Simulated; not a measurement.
# C4O8Rb4, a composed functional: a self-consistent calculation at fixed positions

Program: an electronic-structure code (development build), plane waves with its own PAW datasets. The cell is a known structure type with other elements put in, at an estimated volume. It was generated, and needn't be a real material.

## Input

Lengths are in Å, energies in eV and positions fractional. Keys for the starting density, mixing and convergence are left out.

```yaml
crystal:
  lattice:
    - [11.464097, 0.0, 0.0]
    - [0.0, 6.425499, 0.0]
    - [0.0, 0.0, 3.614159]
  atoms:
    - { symbol: C, position: [0.43828, 0.0699, 0.0] }
    - { symbol: C, position: [0.56172, 0.9301, 0.0] }
    - { symbol: C, position: [0.93828, 0.4301, 0.0] }
    - { symbol: C, position: [0.06172, 0.5699, 0.0] }
    - { symbol: O, position: [0.45049, 0.27287, 0.0] }
    - { symbol: O, position: [0.54951, 0.72713, 0.0] }
    - { symbol: O, position: [0.95049, 0.22713, 0.0] }
    - { symbol: O, position: [0.04951, 0.77287, 0.0] }
    - { symbol: O, position: [0.34079, 0.96392, 0.0] }
    - { symbol: O, position: [0.65921, 0.03608, 0.0] }
    - { symbol: O, position: [0.84079, 0.53608, 0.0] }
    - { symbol: O, position: [0.15921, 0.46392, 0.0] }
    - { symbol: Rb, position: [0.3486, 0.59497, 0.5] }
    - { symbol: Rb, position: [0.6514, 0.40503, 0.5] }
    - { symbol: Rb, position: [0.8486, 0.90503, 0.5] }
    - { symbol: Rb, position: [0.1514, 0.09497, 0.5] }
kpoints:
  mp_grid: { grid: [2, 3, 5], shift: [0.5, 0.5, 0.0] }
magnetization:
  spin_polarized: false
scf:
  occupations: { method: fermi_dirac }
  lower_state_search: "off"
hamiltonian:
  pseudopotentials: { kind: paw }
  xc:
    exchange: { pbe: { weight: 1.0, kappa: 0.683, mu: 0.2194 } }
    correlation: pbe
basis:
  ecutwfc: 420
```

## Result

- Free energy: -18601.3774 eV per cell, -1162.5861 eV per atom (its zero depends on the PAW datasets)
- Energy extrapolated to zero smearing: -18601.3774 eV per cell
- Valence electrons: 100
- k-points at the start of the run: 6
- Spin: not polarised

Electrons near each atom are the smooth valence density's integral over a sphere (radii in Å: C 1.06, O 0.95, Rb 1.40). The spheres may overlap, only waves up to 11 Å⁻¹ are summed, and the values aren't ionic charges.

| Atom | Electrons |
|---|---|
| C 1 | 5.05 |
| C 2 | 5.05 |
| C 3 | 5.05 |
| C 4 | 5.05 |
| O 5 | 5.85 |
| O 6 | 5.85 |
| O 7 | 5.85 |
| O 8 | 5.85 |
| O 9 | 5.86 |
| O 10 | 5.86 |
| O 11 | 5.86 |
| O 12 | 5.86 |
| Rb 13 | 7.47 |
| Rb 14 | 7.47 |
| Rb 15 | 7.47 |
| Rb 16 | 7.47 |

Long-wave Fourier components of the smooth valence density, as its integral over the cell times exp(-iG·r), in electrons:

| h k l | d, Å | Re | Im |
|---|---|---|---|
| 2 0 0 | 5.732 | 9.10 | 0.00 |
| 1 1 0 | 5.605 | -6.20 | 0.00 |
| 1 -1 0 | 5.605 | -6.20 | 0.00 |
| 2 1 0 | 4.277 | -1.50 | 0.00 |
| 2 -1 0 | 4.277 | 1.50 | 0.00 |
| 0 0 1 | 3.614 | 29.5 | 0.00 |
| 3 1 0 | 3.284 | 1.71 | 0.00 |
| 3 -1 0 | 3.284 | 1.71 | 0.00 |
| 0 2 0 | 3.213 | 11.2 | 0.00 |
| 1 2 0 | 3.094 | -7.18 | 0.00 |
| 1 -2 0 | 3.094 | 7.18 | 0.00 |
| 2 0 1 | 3.057 | 18.9 | 0.00 |
| 2 0 -1 | 3.057 | 18.9 | 0.00 |
| 1 1 1 | 3.038 | -22.3 | 0.00 |

This state isn't known to be the ground state.
